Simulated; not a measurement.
# Cl6Co2, PBE with spin-orbit coupling: a self-consistent calculation at fixed positions

Program: an electronic-structure code (development build), plane waves with its own PAW datasets. The cell is a known structure type with other elements put in, at an estimated volume. It was generated, and needn't be a real material.

## Input

Lengths are in Å, energies in eV and positions fractional. Keys for the starting density, mixing and convergence are left out.

```yaml
crystal:
  lattice:
    - [3.46840858, 0.0, 0.0]
    - [-1.73420429, 3.00373156, 0.0]
    - [0.0, 0.0, 16.98771379]
  atoms:
    - { symbol: Cl, position: [0.0, 0.0, 0.0] }
    - { symbol: Cl, position: [0.0, 0.0, 0.5] }
    - { symbol: Cl, position: [0.33333, 0.66667, 0.166665] }
    - { symbol: Cl, position: [0.33333, 0.66667, 0.666665] }
    - { symbol: Cl, position: [0.66667, 0.33333, 0.333335] }
    - { symbol: Cl, position: [0.66667, 0.33333, 0.833335] }
    - { symbol: Co, position: [0.0, 0.0, 0.25], spin: 3, spin_axis: [0.0, 0.0, 1.0] }
    - { symbol: Co, position: [0.0, 0.0, 0.75], spin: 3, spin_axis: [0.0, 0.0, 1.0] }
kpoints:
  mp_grid: { grid: [6, 6, 1], shift: [0.0, 0.0, 0.5] }
magnetization:
  noncollinear: true
  spin_orbit: true
scf:
  occupations: { method: gaussian, width: 0.1381 }
hamiltonian:
  pseudopotentials: { kind: paw_fr }
  xc: pbe
basis:
  ecutwfc: 420
```

## Result

- Free energy: -16731.2263 eV per cell, -2091.4033 eV per atom (its zero depends on the PAW datasets)
- Energy extrapolated to zero smearing: -16731.1869 eV per cell
- Valence electrons: 76
- k-points at the start of the run: 7
- Spin: spinor wavefunctions
- Total spin moment of the cell: about (0.0, 0.0, 4.6) μB

Electrons near each atom are the smooth valence density's integral over a sphere (radii in Å: Cl 1.28, Co 1.39). The spheres may overlap, only waves up to 11 Å⁻¹ are summed, and the values aren't ionic charges. The spin moments are the program's own, under a smooth weight round each atom that overlaps its neighbours', so an atom can show some of a neighbour's spin and they needn't add up to the total.

| Atom | Electrons | Spin moment (x, y, z), μB |
|---|---|---|
| Cl 1 | 5.89 | 0.00, 0.00, -0.58 |
| Cl 2 | 5.89 | 0.00, 0.00, -0.58 |
| Cl 3 | 6.21 | 0.00, 0.00, 0.21 |
| Cl 4 | 6.21 | 0.00, 0.00, 0.21 |
| Cl 5 | 6.21 | 0.00, 0.00, 0.21 |
| Cl 6 | 6.21 | 0.00, 0.00, 0.21 |
| Co 7 | 16.13 | 0.00, 0.00, 2.45 |
| Co 8 | 16.13 | 0.00, 0.00, 2.45 |

Long-wave Fourier components of the smooth valence density, as its integral over the cell times exp(-iG·r), in electrons:

| h k l | d, Å | Re | Im |
|---|---|---|---|
| 0 0 2 | 8.494 | -32.1 | 0.00 |
| 0 0 4 | 4.247 | 28.5 | 0.00 |
| 0 1 0 | 3.004 | 24.8 | 0.00 |
| 1 0 0 | 3.004 | 24.8 | 0.00 |
| 1 -1 0 | 3.004 | 24.8 | 0.00 |
| 0 1 2 | 2.832 | -5.05 | 0.00 |
| 0 1 -2 | 2.832 | -24.1 | 0.00 |
| 1 0 2 | 2.832 | -24.1 | 0.00 |
| 1 0 -2 | 2.832 | -5.05 | 0.00 |
| 1 -1 2 | 2.832 | -5.05 | 0.00 |
| 1 -1 -2 | 2.832 | -24.1 | 0.00 |
| 0 0 6 | 2.831 | -5.42 | 0.00 |
| 0 1 4 | 2.452 | 21.9 | 0.00 |
| 0 1 -4 | 2.452 | 36.7 | 0.00 |

This state isn't known to be the ground state.
